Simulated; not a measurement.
# N4C4Na4S4, PBE: a self-consistent calculation at fixed positions

Program: an electronic-structure code (development build), plane waves with its own PAW datasets. The cell is strained, with displaced atoms. It was generated, and needn't be a real material.

## Input

Lengths are in Å, energies in eV and positions fractional. Keys for the starting density, mixing and convergence are left out.

```yaml
crystal:
  lattice:
    - [4.179018, 0.022406, -0.030647]
    - [0.031102, 5.793507, -0.015865]
    - [-0.100836, -0.037605, 13.846318]
  atoms:
    - { symbol: "N", position: [0.259051, 0.707308, 0.064342] }
    - { symbol: "N", position: [0.256218, 0.795895, 0.568927] }
    - { symbol: "N", position: [0.772942, 0.302336, 0.933043] }
    - { symbol: "N", position: [0.751739, 0.208148, 0.435732] }
    - { symbol: C, position: [0.23525, 0.900331, 0.114616] }
    - { symbol: C, position: [0.242162, 0.632799, 0.616345] }
    - { symbol: C, position: [0.74891, 0.108369, 0.878749] }
    - { symbol: C, position: [0.74324, 0.377005, 0.380011] }
    - { symbol: Na, position: [0.249171, 0.939942, 0.390846] }
    - { symbol: Na, position: [0.248709, 0.550151, 0.894338] }
    - { symbol: Na, position: [0.759698, 0.07175, 0.607737] }
    - { symbol: Na, position: [0.755732, 0.447805, 0.106678] }
    - { symbol: S, position: [0.279248, 0.130741, 0.179046] }
    - { symbol: S, position: [0.245768, 0.378187, 0.676408] }
    - { symbol: S, position: [0.756861, 0.886422, 0.812342] }
    - { symbol: S, position: [0.755003, 0.633838, 0.316309] }
kpoints:
  mp_grid: { grid: [4, 3, 2], shift: [0.5, 0.5, 0.5] }
magnetization:
  spin_polarized: false
scf:
  occupations: { method: fermi_dirac }
  lower_state_search: "off"
hamiltonian:
  pseudopotentials: { kind: paw }
  xc: pbe
basis:
  ecutwfc: 420
```

## Result

- Free energy: -12097.2235 eV per cell, -756.0765 eV per atom (its zero depends on the PAW datasets)
- Energy extrapolated to zero smearing: -12097.2235 eV per cell
- Valence electrons: 96
- k-points at the start of the run: 12
- Spin: not polarised

Electrons near each atom are the smooth valence density's integral over a sphere (radii in Å: N 1.02, C 1.06, Na 1.40, S 1.32). The spheres may overlap, only waves up to 11 Å⁻¹ are summed, and the values aren't ionic charges.

| Atom | Electrons |
|---|---|
| N 1 | 4.99 |
| N 2 | 5.35 |
| N 3 | 4.93 |
| N 4 | 5.12 |
| C 5 | 4.38 |
| C 6 | 4.82 |
| C 7 | 4.35 |
| C 8 | 4.42 |
| Na 9 | 8.19 |
| Na 10 | 8.20 |
| Na 11 | 8.21 |
| Na 12 | 8.20 |
| S 13 | 5.69 |
| S 14 | 5.56 |
| S 15 | 5.76 |
| S 16 | 5.48 |

Long-wave Fourier components of the smooth valence density, as its integral over the cell times exp(-iG·r), in electrons:

| h k l | d, Å | Re | Im |
|---|---|---|---|
| 0 0 1 | 13.845 | 0.00 | 0.18 |
| 0 0 2 | 6.923 | 7.81 | -0.73 |
| 0 1 0 | 5.793 | 0.08 | -0.76 |
| 0 1 -1 | 5.354 | -15.6 | -0.04 |
| 0 1 1 | 5.334 | -14.4 | 0.19 |
| 0 0 3 | 4.615 | 0.94 | 0.18 |
| 0 1 -2 | 4.455 | -1.22 | -0.36 |
| 0 1 2 | 4.431 | -0.48 | -0.26 |
| 1 0 0 | 4.178 | 1.02 | -0.03 |
| 1 0 -1 | 4.016 | 0.25 | -1.28 |
| 1 0 1 | 3.984 | 0.04 | 0.94 |
| 0 1 -3 | 3.619 | -4.50 | 2.30 |
| 1 0 -2 | 3.601 | 4.67 | -1.05 |
| 0 1 3 | 3.600 | -3.06 | -0.14 |

This state isn't known to be the ground state.
